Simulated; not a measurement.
# Se4AgY4, r2SCAN: a self-consistent calculation at fixed positions

Program: an electronic-structure code (development build), plane waves with its own PAW datasets. The system is an isolated atom, molecule or cluster in a periodic box.

## Input

Lengths are in Å, energies in eV and positions fractional. Keys for the starting density, mixing and convergence are left out.

```yaml
crystal:
  lattice:
    - [12.838005, 0.0, 0.0]
    - [0.0, 12.053599, 0.0]
    - [0.0, 0.0, 12.850484]
  atoms:
    - { symbol: Se, position: [0.522511399, 0.31895024, 0.529988198], spin: 0.111 }
    - { symbol: Se, position: [0.302865535, 0.558533202, 0.476827031], spin: 0.111 }
    - { symbol: Se, position: [0.530831404, 0.613763322, 0.689348553], spin: 0.111 }
    - { symbol: Ag, position: [0.492111504, 0.527024709, 0.525336121], spin: 0.111 }
    - { symbol: "Y", position: [0.605128532, 0.408594268, 0.70492594], spin: 0.111 }
    - { symbol: Se, position: [0.601727242, 0.605993157, 0.383129907], spin: 0.111 }
    - { symbol: "Y", position: [0.329429395, 0.3365831, 0.44210312], spin: 0.111 }
    - { symbol: "Y", position: [0.697134465, 0.68104976, 0.556695553], spin: 0.111 }
    - { symbol: "Y", position: [0.411359406, 0.617200434, 0.29507406], spin: 0.111 }
kpoints:
  mp_grid: { grid: [1, 1, 1], shift: [0.0, 0.0, 0.0] }
magnetization:
  spin_polarized: true
scf:
  occupations: { method: fermi_dirac }
hamiltonian:
  pseudopotentials: { kind: paw }
  xc: r2scan
basis:
  ecutwfc: 500
```

## Result

- Free energy: -44956.2230 eV per cell, -4995.1359 eV per atom (its zero depends on the PAW datasets)
- Energy extrapolated to zero smearing: -44956.1416 eV per cell
- Valence electrons: 127
- k-points at the start of the run: 1
- Spin: collinear
- Total spin moment of the cell: about 1.0 μB

Electrons near each atom are the smooth valence density's integral over a sphere (radii in Å: Se 1.40, Ag 1.40, Y 1.40). The spheres may overlap, only waves up to 11 Å⁻¹ are summed, and the values aren't ionic charges. The spin moments are the program's own, from other spheres that don't overlap.

| Atom | Electrons | Spin moment, μB |
|---|---|---|
| Se 1 | 15.14 | 0.00 |
| Se 2 | 15.10 | 0.00 |
| Se 3 | 15.17 | 0.00 |
| Ag 4 | 18.39 | 0.00 |
| Y 5 | 8.82 | 0.18 |
| Se 6 | 15.17 | 0.00 |
| Y 7 | 8.77 | -0.16 |
| Y 8 | 8.75 | -0.17 |
| Y 9 | 8.74 | 0.18 |

Long-wave Fourier components of the smooth valence density, as its integral over the cell times exp(-iG·r), in electrons:

| h k l | d, Å | Re | Im |
|---|---|---|---|
| 0 0 1 | 12.851 | -92.0 | 7.58 |
| 1 0 0 | 12.838 | -92.4 | 0.38 |
| 0 1 0 | 12.054 | -89.4 | 16.3 |
| 1 0 1 | 9.082 | 48.7 | -5.31 |
| 1 0 -1 | 9.082 | 80.0 | 13.9 |
| 0 1 1 | 8.791 | 69.2 | -11.6 |
| 0 1 -1 | 8.791 | 59.2 | -1.23 |
| 1 1 0 | 8.787 | 56.8 | -5.33 |
| 1 -1 0 | 8.787 | 75.1 | 12.1 |
| 1 1 1 | 7.254 | -30.8 | 0.99 |
| 1 1 -1 | 7.254 | -41.2 | -15.4 |
| 1 -1 1 | 7.254 | -40.4 | -1.06 |
| 1 -1 -1 | 7.254 | -69.8 | -13.1 |
| 0 0 2 | 6.425 | 33.3 | -2.00 |

This state isn't known to be the ground state.
